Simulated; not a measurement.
# Pb2Ag2Br2O, r2SCAN: a self-consistent calculation at fixed positions

Program: an electronic-structure code (development build), plane waves with its own PAW datasets. The cell is a crystal's, with a point defect. It was generated, and needn't be a real material.

## Input

Lengths are in Å, energies in eV and positions fractional. Keys for the starting density, mixing and convergence are left out.

```yaml
crystal:
  lattice:
    - [3.98586, -0.101779, -0.004369]
    - [-0.101779, 4.010962, -0.039381]
    - [-0.012149, -0.109508, 11.33157]
  atoms:
    - { symbol: Pb, position: [0.282819, 0.237316, 0.896478] }
    - { symbol: Pb, position: [0.768018, 0.760324, 0.107371] }
    - { symbol: Ag, position: [0.234034, 0.220384, 0.34953] }
    - { symbol: Ag, position: [0.752358, 0.746737, 0.647824] }
    - { symbol: Br, position: [0.248268, 0.270597, 0.595041] }
    - { symbol: Br, position: [0.755707, 0.737492, 0.403223] }
    - { symbol: O, position: [0.264935, 0.733582, 0.995674] }
kpoints:
  mp_grid: { grid: [5, 5, 2], shift: [0.5, 0.5, 0.5] }
magnetization:
  spin_polarized: false
scf:
  occupations: { method: fermi_dirac, width: 0.0224 }
  lower_state_search: "off"
hamiltonian:
  pseudopotentials: { kind: paw }
  xc: r2scan
total_charge: -2
basis:
  ecutwfc: 500
```

## Result

- Free energy: -45185.3994 eV per cell, -6455.0571 eV per atom (its zero depends on the PAW datasets)
- Energy extrapolated to zero smearing: -45185.3933 eV per cell
- Valence electrons: 88
- k-points at the start of the run: 25
- Spin: not polarised

Electrons near each atom are the smooth valence density's integral over a sphere (radii in Å: Pb 1.40, Ag 1.40, Br 1.40, O 0.95). The spheres may overlap, only waves up to 11 Å⁻¹ are summed, and the values aren't ionic charges.

| Atom | Electrons |
|---|---|
| Pb 1 | 12.05 |
| Pb 2 | 12.02 |
| Ag 3 | 18.04 |
| Ag 4 | 18.03 |
| Br 5 | 6.25 |
| Br 6 | 6.26 |
| O 7 | 5.69 |

Long-wave Fourier components of the smooth valence density, as its integral over the cell times exp(-iG·r), in electrons:

| h k l | d, Å | Re | Im |
|---|---|---|---|
| 0 0 1 | 11.330 | -5.77 | -0.34 |
| 0 0 2 | 5.665 | 4.89 | 0.05 |
| 0 1 0 | 4.006 | 2.45 | 5.25 |
| 1 0 0 | 3.982 | 0.58 | -4.80 |
| 0 1 -1 | 3.801 | 7.48 | 6.92 |
| 0 0 3 | 3.777 | 26.8 | 1.40 |
| 1 0 -1 | 3.760 | 5.39 | -2.33 |
| 0 1 1 | 3.754 | -7.86 | 2.02 |
| 1 0 1 | 3.753 | -9.93 | -8.02 |
| 0 1 -2 | 3.302 | -36.0 | 1.78 |
| 1 0 -2 | 3.262 | -36.1 | -3.38 |
| 1 0 2 | 3.253 | 33.9 | -6.06 |
| 0 1 2 | 3.241 | 33.2 | 7.52 |
| 1 -1 0 | 2.899 | 39.8 | -2.93 |

This state isn't known to be the ground state.
